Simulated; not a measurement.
# Ir6V2Mo2Te2Co2, a composed functional: a self-consistent calculation at fixed positions

Program: an electronic-structure code (development build), plane waves with its own PAW datasets. The cell is a stack of two films. It was generated, and needn't be a real material.

## Input

Lengths are in Å, energies in eV and positions fractional. Keys for the starting density, mixing and convergence are left out.

```yaml
crystal:
  lattice:
    - [5.085588, -0.00962, 0.07236]
    - [-0.01007, 5.172889, -0.033912]
    - [0.202509, -0.090665, 14.299094]
  atoms:
    - { symbol: Ir, position: [0.602295, 0.791067, 0.072545] }
    - { symbol: Ir, position: [0.965282, 0.272593, 0.239951] }
    - { symbol: Ir, position: [0.659014, 0.251999, 0.065561] }
    - { symbol: Ir, position: [0.963699, 0.741991, 0.239526] }
    - { symbol: Ir, position: [0.065617, 0.515813, 0.087952] }
    - { symbol: Ir, position: [0.452576, 0.022089, 0.219374] }
    - { symbol: V, position: [0.141342, 0.0205, 0.106533] }
    - { symbol: V, position: [0.519591, 0.526578, 0.247467] }
    - { symbol: Mo, position: [0.877458, 0.786888, 0.618108] }
    - { symbol: Mo, position: [0.391678, 0.310274, 0.524778] }
    - { symbol: Te, position: [0.831777, 0.723902, 0.905934] }
    - { symbol: Te, position: [0.420724, 0.297298, 0.879302] }
    - { symbol: Co, position: [0.979022, 0.242973, 0.412207] }
    - { symbol: Co, position: [0.417759, 0.824422, 0.70481] }
kpoints:
  mp_grid: { grid: [4, 4, 2], shift: [0.0, 0.5, 0.5] }
magnetization:
  spin_polarized: false
scf:
  occupations: { method: methfessel_paxton, width: 0.0177 }
  lower_state_search: "off"
hamiltonian:
  pseudopotentials: { kind: paw }
  xc: { exchange: r2scan, correlation: pbesol }
basis:
  ecutwfc: 500
```

## Result

- Free energy: -111818.0633 eV per cell, -7987.0045 eV per atom (its zero depends on the PAW datasets)
- Energy extrapolated to zero smearing: -111818.0632 eV per cell
- Valence electrons: 222
- k-points at the start of the run: 16
- Spin: not polarised

Electrons near each atom are the smooth valence density's integral over a sphere (radii in Å: Ir 1.40, V 1.40, Mo 1.40, Te 1.40, Co 1.39). The spheres may overlap, only waves up to 11 Å⁻¹ are summed, and the values aren't ionic charges.

| Atom | Electrons |
|---|---|
| Ir 1 | 16.19 |
| Ir 2 | 16.24 |
| Ir 3 | 16.07 |
| Ir 4 | 16.12 |
| Ir 5 | 16.12 |
| Ir 6 | 16.13 |
| V 7 | 12.61 |
| V 8 | 11.99 |
| Mo 9 | 11.99 |
| Mo 10 | 11.95 |
| Te 11 | 13.95 |
| Te 12 | 13.89 |
| Co 13 | 16.07 |
| Co 14 | 15.94 |

Long-wave Fourier components of the smooth valence density, as its integral over the cell times exp(-iG·r), in electrons:

| h k l | d, Å | Re | Im |
|---|---|---|---|
| 0 0 1 | 14.294 | 41.4 | -54.6 |
| 0 0 2 | 7.147 | -14.3 | -41.6 |
| 0 1 0 | 5.173 | 0.79 | -1.24 |
| 1 0 0 | 5.084 | 0.21 | 9.79 |
| 0 1 -1 | 4.884 | 21.7 | 9.53 |
| 0 1 1 | 4.844 | -27.3 | 14.2 |
| 1 0 1 | 4.833 | -5.32 | -14.0 |
| 0 0 3 | 4.765 | -12.9 | 9.92 |
| 1 0 -1 | 4.748 | -16.7 | 39.2 |
| 0 1 -2 | 4.216 | -37.3 | -8.08 |
| 1 0 2 | 4.199 | 0.83 | 17.6 |
| 0 1 2 | 4.165 | 16.5 | -36.4 |
| 1 0 -2 | 4.088 | 7.51 | 1.40 |
| 1 -1 0 | 3.632 | 5.84 | -5.72 |

This state isn't known to be the ground state.
